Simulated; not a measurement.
# N2Au2Ca6, r2SCAN: a self-consistent calculation at fixed positions

Program: an electronic-structure code (development build), plane waves with its own PAW datasets. The cell is a slab in vacuum. It was generated, and needn't be a real material.

## Input

Lengths are in Å, energies in eV and positions fractional. Keys for the starting density, mixing and convergence are left out.

```yaml
crystal:
  lattice:
    - [4.872812, 0.0, 0.0]
    - [0.027252, -4.843749, 0.0]
    - [0.0, 0.0, 22.97702725]
  atoms:
    - { symbol: "N", position: [0.500942, 0.505298, 0.34263348] }
    - { symbol: "N", position: [0.478879, 0.493661, 0.55194369] }
    - { symbol: Au, position: [0.020476, 0.005496, 0.44465196] }
    - { symbol: Au, position: [0.003628, 0.011241, 0.66129926] }
    - { symbol: Ca, position: [0.501215, 0.495275, 0.44840932] }
    - { symbol: Ca, position: [0.496284, 0.499062, 0.65662363] }
    - { symbol: Ca, position: [0.511637, 0.992712, 0.33870074] }
    - { symbol: Ca, position: [0.488645, 0.99295, 0.55441322] }
    - { symbol: Ca, position: [0.010189, 0.484617, 0.33956707] }
    - { symbol: Ca, position: [0.01489, 0.490252, 0.54735462] }
kpoints:
  mp_grid: { grid: [4, 4, 1], shift: [0.5, 0.0, 0.0] }
magnetization:
  spin_polarized: false
scf:
  occupations: { method: fermi_dirac }
hamiltonian:
  pseudopotentials: { kind: paw }
  xc: r2scan
basis:
  ecutwfc: 500
```

## Result

- Free energy: -38032.7667 eV per cell, -3803.2767 eV per atom (its zero depends on the PAW datasets)
- Energy extrapolated to zero smearing: -38032.6692 eV per cell
- Valence electrons: 108
- k-points at the start of the run: 8
- Spin: not polarised

Electrons near each atom are the smooth valence density's integral over a sphere (radii in Å: N 1.02, Au 1.40, Ca 1.40). The spheres may overlap, only waves up to 11 Å⁻¹ are summed, and the values aren't ionic charges.

| Atom | Electrons |
|---|---|
| N 1 | 4.71 |
| N 2 | 4.82 |
| Au 3 | 17.77 |
| Au 4 | 17.74 |
| Ca 5 | 8.51 |
| Ca 6 | 8.38 |
| Ca 7 | 8.48 |
| Ca 8 | 8.50 |
| Ca 9 | 8.47 |
| Ca 10 | 8.53 |

Long-wave Fourier components of the smooth valence density, as the integral over the cell of the density times exp(-iG·r), in electrons:

| h k l | d, Å | Re | Im |
|---|---|---|---|
| 0 0 1 | 22.977 | -79.2 | 1.56 |
| 0 0 2 | 11.489 | 18.9 | -0.37 |
| 0 0 3 | 7.659 | 21.9 | -3.43 |
| 0 0 4 | 5.744 | -18.4 | 6.75 |
| 1 0 0 | 4.873 | 6.93 | -4.31 |
| 0 1 0 | 4.844 | 7.15 | -2.48 |
| 1 0 1 | 4.767 | -4.35 | 10.3 |
| 1 0 -1 | 4.767 | -5.25 | -2.54 |
| 0 1 1 | 4.740 | -4.06 | 8.70 |
| 0 1 -1 | 4.740 | -5.32 | -5.18 |
| 0 0 5 | 4.595 | -9.11 | -6.56 |
| 1 0 2 | 4.486 | 0.16 | -5.35 |
| 1 0 -2 | 4.486 | 0.98 | -0.14 |
| 0 1 2 | 4.463 | -0.78 | -3.87 |

This state isn't known to be the ground state.
